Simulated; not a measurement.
# Pd, PBE: a self-consistent calculation at fixed positions

Program: an electronic-structure code (development build), plane waves with its own PAW datasets. The system is an isolated atom, molecule or cluster in a periodic box.

## Input

Lengths are in Å, energies in eV and positions fractional. Keys for the starting density, mixing and convergence are left out.

```yaml
crystal:
  lattice:
    - [5.523425, 0.0, 0.0]
    - [0.0, 5.477295, 0.0]
    - [0.0, 0.0, 6.211402]
  atoms:
    - { symbol: Pd, position: [0.350826, 0.683336, 0.796725] }
kpoints:
  mp_grid: { grid: [1, 1, 1], shift: [0.0, 0.0, 0.0] }
magnetization:
  spin_polarized: false
scf:
  occupations: { method: fermi_dirac }
  lower_state_search: "off"
hamiltonian:
  pseudopotentials: { kind: paw }
  xc: pbe
basis:
  ecutwfc: 420
```

## Result

- Free energy: -6969.3068 eV per cell, -6969.3068 eV per atom (its zero depends on the PAW datasets)
- Energy extrapolated to zero smearing: -6969.2131 eV per cell
- Valence electrons: 18
- k-points at the start of the run: 1
- Spin: not polarised

Electrons near each atom are the smooth valence density's integral over a sphere (radii in Å: Pd 1.40). The spheres may overlap, only waves up to 11 Å⁻¹ are summed, and the values aren't ionic charges.

| Atom | Electrons |
|---|---|
| Pd 1 | 16.91 |

Long-wave Fourier components of the smooth valence density, as its integral over the cell times exp(-iG·r), in electrons:

| h k l | d, Å | Re | Im |
|---|---|---|---|
| 0 0 1 | 6.211 | 4.67 | 15.4 |
| 1 0 0 | 5.523 | -9.27 | -12.6 |
| 0 1 0 | 5.477 | -6.36 | 14.3 |
| 1 0 1 | 4.128 | 8.52 | -11.4 |
| 1 0 -1 | 4.128 | -13.4 | 4.73 |
| 0 1 1 | 4.108 | -14.1 | -1.77 |
| 0 1 -1 | 4.108 | 10.7 | 9.26 |
| 1 1 0 | 3.889 | 13.5 | -2.94 |
| 1 -1 0 | 3.889 | -6.83 | 12.0 |
| 1 1 1 | 3.296 | 6.12 | 11.0 |
| 1 1 -1 | 3.296 | 0.99 | -12.5 |
| 1 -1 1 | 3.296 | -12.3 | -2.81 |
| 1 -1 -1 | 3.296 | 8.65 | 9.13 |
| 0 0 2 | 3.106 | -10.1 | 6.73 |

This state isn't known to be the ground state.
